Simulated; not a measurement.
# NiSnAg2Zn4, PBE0: a self-consistent calculation at fixed positions

Program: an electronic-structure code (development build), plane waves with its own PAW datasets. The cell is a known structure type with other elements put in, at an estimated volume. It was generated, and needn't be a real material.

## Input

Lengths are in Å, energies in eV and positions fractional. Keys for the starting density, mixing and convergence are left out.

```yaml
crystal:
  lattice:
    - [0.0, 5.438328, 0.0]
    - [5.438328, 0.0, 0.0]
    - [2.719164, 2.719164, -5.191993]
  atoms:
    - { symbol: Ni, position: [0.0, 0.0, 0.0] }
    - { symbol: Sn, position: [0.5, 0.5, 0.0] }
    - { symbol: Ag, position: [0.25, 0.75, 0.5] }
    - { symbol: Ag, position: [0.75, 0.25, 0.5] }
    - { symbol: Zn, position: [0.377, 0.377, 0.736] }
    - { symbol: Zn, position: [0.623, 0.113, 0.264] }
    - { symbol: Zn, position: [0.887, 0.887, 0.736] }
    - { symbol: Zn, position: [0.113, 0.623, 0.264] }
kpoints:
  mp_grid: { grid: [2, 2, 2], shift: [0, 0, 0] }
magnetization:
  spin_polarized: false
scf:
  occupations: { method: fermi_dirac }
hamiltonian:
  pseudopotentials: { kind: paw }
  xc: pbe0
basis:
  ecutwfc: 420
```

## Result

The hybrid ran on the mesh above. Its free energy and density were then corrected to a 4×4×4 mesh, by adding the change that a PBE run showed between the two meshes.

- Free energy: -40319.5506 eV per cell, -5039.9438 eV per atom (its zero depends on the PAW datasets)
- Valence electrons: 118
- k-points at the start of the run: 4
- Spin: not polarised

Electrons near each atom are the smooth valence density's integral over a sphere (radii in Å: Ni 1.38, Sn 1.40, Ag 1.40, Zn 1.40). The spheres may overlap, only waves up to 11 Å⁻¹ are summed, and the values aren't ionic charges.

| Atom | Electrons |
|---|---|
| Ni 1 | 17.59 |
| Sn 2 | 12.49 |
| Ag 3 | 18.46 |
| Ag 4 | 18.46 |
| Zn 5 | 11.73 |
| Zn 6 | 11.73 |
| Zn 7 | 11.73 |
| Zn 8 | 11.73 |

Long-wave Fourier components of the smooth valence density, as its integral over the cell times exp(-iG·r), in electrons:

| h k l | d, Å | Re | Im |
|---|---|---|---|
| 0 0 1 | 5.192 | -8.71 | 0.00 |
| 0 1 0 | 4.818 | 5.95 | 0.00 |
| 0 1 1 | 4.818 | 5.95 | 0.00 |
| 1 0 0 | 4.818 | 5.95 | 0.00 |
| 1 0 1 | 4.818 | 5.95 | 0.00 |
| 1 1 1 | 3.845 | -4.34 | 0.00 |
| 1 -1 0 | 3.845 | -4.34 | 0.00 |
| 1 1 0 | 3.090 | 47.9 | 34.1 |
| 1 1 2 | 3.090 | 47.9 | -34.1 |
| 1 -1 1 | 3.090 | 47.9 | 34.1 |
| 1 -1 -1 | 3.090 | 47.9 | -34.1 |
| 0 1 2 | 2.920 | 4.79 | 0.00 |
| 0 1 -1 | 2.920 | 4.79 | 0.00 |
| 1 0 2 | 2.920 | 4.79 | 0.00 |

This state isn't known to be the ground state.
